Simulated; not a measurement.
# HoCo3B2, a composed functional +U: a self-consistent calculation at fixed positions

Program: an electronic-structure code (development build), plane waves with its own PAW datasets. The cell is strained, with displaced atoms. It was generated, and needn't be a real material.

## Input

Lengths are in Å, energies in eV and positions fractional. Keys for the starting density, mixing and convergence are left out.

```yaml
crystal:
  lattice:
    - [4.882218, -0.048105, 0.098267]
    - [-2.482769, 4.150998, 0.041496]
    - [0.059199, 0.063044, 3.053297]
  symmetry: { detect: false, time_reversal: true }
  atoms:
    - { symbol: Ho, position: [0.019292, 0.035821, 0.986586] }
    - { symbol: Co, position: [0.481527, 0.002171, 0.484686] }
    - { symbol: Co, position: [0.491665, 0.519762, 0.525534] }
    - { symbol: Co, position: [0.974181, 0.47661, 0.502705] }
    - { symbol: B, position: [0.311064, 0.645402, 0.963468] }
    - { symbol: B, position: [0.678276, 0.348275, 0.005582] }
kpoints:
  mp_grid: { grid: [4, 5, 6], shift: [0.5, 0.0, 0.0] }
magnetization:
  spin_polarized: false
scf:
  occupations: { method: gaussian, width: 0.0544 }
hamiltonian:
  pseudopotentials: { kind: paw }
  xc: { exchange: { rpbe: 0.26, rpw86: 0.74 }, correlation: vwn5 }
  hubbard:
    projectors: all-electron-ortho-atomic
    sites: [{ species: Ho, l: f, u_eff: 4.72 }]
basis:
  ecutwfc: 420
```

## Result

- Free energy: -27298.5522 eV per cell, -4549.7587 eV per atom (its zero depends on the PAW datasets)
- Energy extrapolated to zero smearing: -27298.5479 eV per cell
- Valence electrons: 78
- k-points at the start of the run: 60
- Spin: not polarised

Electrons near each atom are the smooth valence density's integral over a sphere (radii in Å: Ho 1.40, Co 1.39, B 1.15). The spheres may overlap, only waves up to 11 Å⁻¹ are summed, and the values aren't ionic charges.

| Atom | Electrons |
|---|---|
| Ho 1 | 19.24 |
| Co 2 | 17.53 |
| Co 3 | 17.63 |
| Co 4 | 17.76 |
| B 5 | 3.31 |
| B 6 | 3.24 |

Eigenvalues of the Hubbard occupation matrices (for one spin):

- Ho 1 4f: 0.02 0.15 1.00 1.00 1.00 1.00 1.00

Long-wave Fourier components of the smooth valence density, as its integral over the cell times exp(-iG·r), in electrons:

| h k l | d, Å | Re | Im |
|---|---|---|---|
| 1 -1 0 | 4.239 | -0.35 | 2.14 |
| 1 0 0 | 4.160 | -0.01 | -2.14 |
| 0 1 0 | 4.123 | -0.74 | -4.22 |
| 0 0 1 | 3.049 | -21.6 | 2.53 |
| 1 0 1 | 2.528 | 22.5 | -1.01 |
| 0 1 1 | 2.504 | 21.1 | -4.53 |
| 1 -1 1 | 2.490 | 21.3 | 4.41 |
| 1 -1 -1 | 2.461 | 22.8 | -2.73 |
| 2 -1 0 | 2.439 | 2.26 | -1.98 |
| 1 -2 0 | 2.417 | 1.93 | -2.74 |
| 0 1 -1 | 2.403 | 20.9 | 0.12 |
| 1 0 -1 | 2.396 | 21.1 | -1.63 |
| 1 1 0 | 2.373 | 1.78 | -8.96 |
| 2 -2 0 | 2.119 | 38.2 | 8.47 |

This state isn't known to be the ground state.
